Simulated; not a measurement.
# CuZr7O16, PBE +U: a self-consistent calculation at fixed positions

Program: an electronic-structure code (development build), plane waves with its own PAW datasets. The cell is a crystal's, with a point defect. It was generated, and needn't be a real material.

## Input

Lengths are in Å, energies in eV and positions fractional. Keys for the starting density, mixing and convergence are left out.

```yaml
crystal:
  lattice:
    - [0.0, 5.16273769, 5.16273769]
    - [5.16273769, 0.0, 5.16273769]
    - [5.16273769, 5.16273769, 0.0]
  atoms:
    - { symbol: Cu, position: [0.0, 0.0, 0.0], spin: 2.0 }
    - { symbol: Zr, position: [0.0, 0.0, 0.5] }
    - { symbol: Zr, position: [0.0, 0.5, 0.0] }
    - { symbol: Zr, position: [0.0, 0.5, 0.5] }
    - { symbol: Zr, position: [0.5, 0.0, 0.0] }
    - { symbol: Zr, position: [0.5, 0.0, 0.5] }
    - { symbol: Zr, position: [0.5, 0.5, 0.0] }
    - { symbol: Zr, position: [0.5, 0.5, 0.5] }
    - { symbol: O, position: [0.130152319, 0.130152319, 0.130152319] }
    - { symbol: O, position: [0.130152319, 0.130152319, 0.609543043] }
    - { symbol: O, position: [0.130152319, 0.609543043, 0.130152319] }
    - { symbol: O, position: [0.125, 0.625, 0.625] }
    - { symbol: O, position: [0.609543043, 0.130152319, 0.130152319] }
    - { symbol: O, position: [0.625, 0.125, 0.625] }
    - { symbol: O, position: [0.625, 0.625, 0.125] }
    - { symbol: O, position: [0.625, 0.625, 0.625] }
    - { symbol: O, position: [0.375, 0.375, 0.375] }
    - { symbol: O, position: [0.375, 0.375, 0.875] }
    - { symbol: O, position: [0.375, 0.875, 0.375] }
    - { symbol: O, position: [0.390456957, 0.869847681, 0.869847681] }
    - { symbol: O, position: [0.875, 0.375, 0.375] }
    - { symbol: O, position: [0.869847681, 0.390456957, 0.869847681] }
    - { symbol: O, position: [0.869847681, 0.869847681, 0.390456957] }
    - { symbol: O, position: [0.869847681, 0.869847681, 0.869847681] }
kpoints:
  mp_grid: { grid: [3, 3, 3], shift: [0.0, 0.0, 0.0] }
magnetization:
  spin_polarized: true
scf:
  occupations: { method: gaussian, width: 0.0602 }
hamiltonian:
  pseudopotentials: { kind: paw }
  xc: pbe
  hubbard:
    projectors: all-electron-ortho-atomic
    sites: [{ species: Cu, l: d, u_eff: 2.69 }]
basis:
  ecutwfc: 420
total_charge: -1
```

## Result

- Free energy: -45008.2019 eV per cell, -1875.3417 eV per atom (its zero depends on the PAW datasets)
- Energy extrapolated to zero smearing: -45008.1941 eV per cell
- Valence electrons: 200
- k-points at the start of the run: 14 (the crystal's symmetry wasn't imposed)
- Spin: collinear
- Total spin moment of the cell: about 2.0 μB

Electrons near each atom are the smooth valence density's integral over a sphere (radii in Å: Cu 1.40, Zr 1.40, O 0.95). The spheres may overlap, only waves up to 11 Å⁻¹ are summed, and the values aren't ionic charges. The spin moments are the program's own, from other spheres that don't overlap.

| Atom | Electrons | Spin moment, μB |
|---|---|---|
| Cu 1 | 18.07 | 0.58 |
| Zr 2 | 10.12 | -0.01 |
| Zr 3 | 10.12 | -0.01 |
| Zr 4 | 10.12 | -0.01 |
| Zr 5 | 10.12 | -0.01 |
| Zr 6 | 10.12 | -0.01 |
| Zr 7 | 10.12 | -0.01 |
| Zr 8 | 10.08 | 0.00 |
| O 9 | 5.71 | 0.13 |
| O 10 | 5.71 | 0.13 |
| O 11 | 5.70 | 0.18 |
| O 12 | 5.77 | 0.04 |
| O 13 | 5.71 | 0.13 |
| O 14 | 5.77 | 0.04 |
| O 15 | 5.77 | 0.04 |
| O 16 | 5.77 | 0.04 |
| O 17 | 5.77 | 0.04 |
| O 18 | 5.77 | 0.04 |
| O 19 | 5.77 | 0.04 |
| O 20 | 5.71 | 0.13 |
| O 21 | 5.77 | 0.04 |
| O 22 | 5.70 | 0.18 |
| O 23 | 5.71 | 0.13 |
| O 24 | 5.71 | 0.13 |

Eigenvalues of the Hubbard occupation matrices (spin up; spin down):

- Cu 1 3d: 1.00 1.00 1.00 1.00 1.00; 0.67 0.89 0.89 1.00 1.00

Long-wave Fourier components of the smooth valence density, as its integral over the cell times exp(-iG·r), in electrons:

| h k l | d, Å | Re | Im |
|---|---|---|---|
| 0 0 1 | 5.961 | 6.42 | 0.00 |
| 0 1 0 | 5.961 | 6.46 | 0.00 |
| 1 0 0 | 5.961 | 6.42 | 0.00 |
| 1 1 1 | 5.961 | 6.42 | 0.00 |
| 0 1 1 | 5.163 | 5.24 | 0.00 |
| 1 0 1 | 5.163 | 5.24 | 0.00 |
| 1 1 0 | 5.163 | 5.24 | 0.00 |
| 0 1 -1 | 3.651 | 8.73 | 0.00 |
| 1 0 -1 | 3.651 | 8.66 | 0.00 |
| 1 1 2 | 3.651 | 8.66 | 0.00 |
| 1 -1 0 | 3.651 | 8.73 | 0.00 |
| 1 2 1 | 3.651 | 8.73 | 0.00 |
| 2 1 1 | 3.651 | 8.66 | 0.00 |
| 0 1 2 | 3.113 | 8.32 | 0.00 |

This state isn't known to be the ground state.
